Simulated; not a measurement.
# Cu6F8, r2SCAN: a self-consistent calculation at fixed positions

Program: an electronic-structure code (development build), plane waves with its own PAW datasets. The cell is a known structure type with other elements put in, at an estimated volume. It was generated, and needn't be a real material.

## Input

Lengths are in Å, energies in eV and positions fractional. Keys for the starting density, mixing and convergence are left out.

```yaml
crystal:
  lattice:
    - [0.0, 4.47883706, 4.47883706]
    - [4.47883706, 0.0, 4.47883706]
    - [4.47883706, 4.47883706, 0.0]
  atoms:
    - { symbol: Cu, position: [0.0, 0.0, 0.0] }
    - { symbol: Cu, position: [0.25, 0.25, 0.25] }
    - { symbol: Cu, position: [0.625, 0.625, 0.625] }
    - { symbol: Cu, position: [0.125, 0.625, 0.625] }
    - { symbol: Cu, position: [0.625, 0.625, 0.125] }
    - { symbol: Cu, position: [0.625, 0.125, 0.625] }
    - { symbol: F, position: [0.3799, 0.3799, 0.3799] }
    - { symbol: F, position: [0.3897, 0.8701, 0.8701] }
    - { symbol: F, position: [0.3799, 0.3799, 0.8603] }
    - { symbol: F, position: [0.8701, 0.3897, 0.8701] }
    - { symbol: F, position: [0.8603, 0.3799, 0.3799] }
    - { symbol: F, position: [0.8701, 0.8701, 0.8701] }
    - { symbol: F, position: [0.3799, 0.8603, 0.3799] }
    - { symbol: F, position: [0.8701, 0.8701, 0.3897] }
kpoints:
  mp_grid: { grid: [4, 4, 4], shift: [0.0, 0.0, 0.0] }
magnetization:
  spin_polarized: false
scf:
  occupations: { method: fermi_dirac }
  lower_state_search: "off"
hamiltonian:
  pseudopotentials: { kind: paw }
  xc: r2scan
basis:
  ecutwfc: 500
```

## Result

- Free energy: -46261.0125 eV per cell, -3304.3580 eV per atom (its zero depends on the PAW datasets)
- Energy extrapolated to zero smearing: -46260.7337 eV per cell
- Valence electrons: 170
- k-points at the start of the run: 8
- Spin: not polarised

Electrons near each atom are the smooth valence density's integral over a sphere (radii in Å: Cu 1.40, F 0.96). The spheres may overlap, only waves up to 11 Å⁻¹ are summed, and the values aren't ionic charges.

| Atom | Electrons |
|---|---|
| Cu 1 | 18.41 |
| Cu 2 | 18.41 |
| Cu 3 | 18.22 |
| Cu 4 | 18.22 |
| Cu 5 | 18.22 |
| Cu 6 | 18.22 |
| F 7 | 6.72 |
| F 8 | 6.72 |
| F 9 | 6.72 |
| F 10 | 6.72 |
| F 11 | 6.72 |
| F 12 | 6.72 |
| F 13 | 6.72 |
| F 14 | 6.72 |

Long-wave Fourier components of the smooth valence density, as its integral over the cell times exp(-iG·r), in electrons:

| h k l | d, Å | Re | Im |
|---|---|---|---|
| 0 0 1 | 5.172 | -8.76 | 8.76 |
| 0 1 0 | 5.172 | -8.76 | 8.76 |
| 1 0 0 | 5.172 | -8.76 | 8.76 |
| 1 1 1 | 5.172 | -8.76 | -8.76 |
| 1 2 1 | 3.167 | 29.9 | 0.00 |
| 2 1 1 | 3.167 | 29.9 | 0.00 |
| 0 1 -1 | 3.167 | 29.9 | 0.00 |
| 1 0 -1 | 3.167 | 29.9 | 0.00 |
| 1 1 2 | 3.167 | 29.9 | 0.00 |
| 1 -1 0 | 3.167 | 29.9 | 0.00 |
| 0 1 2 | 2.701 | 33.1 | 33.1 |
| 0 2 1 | 2.701 | 33.1 | 33.1 |
| 1 0 2 | 2.701 | 33.1 | 33.1 |
| 1 1 -1 | 2.701 | 33.1 | -33.1 |

This state isn't known to be the ground state.
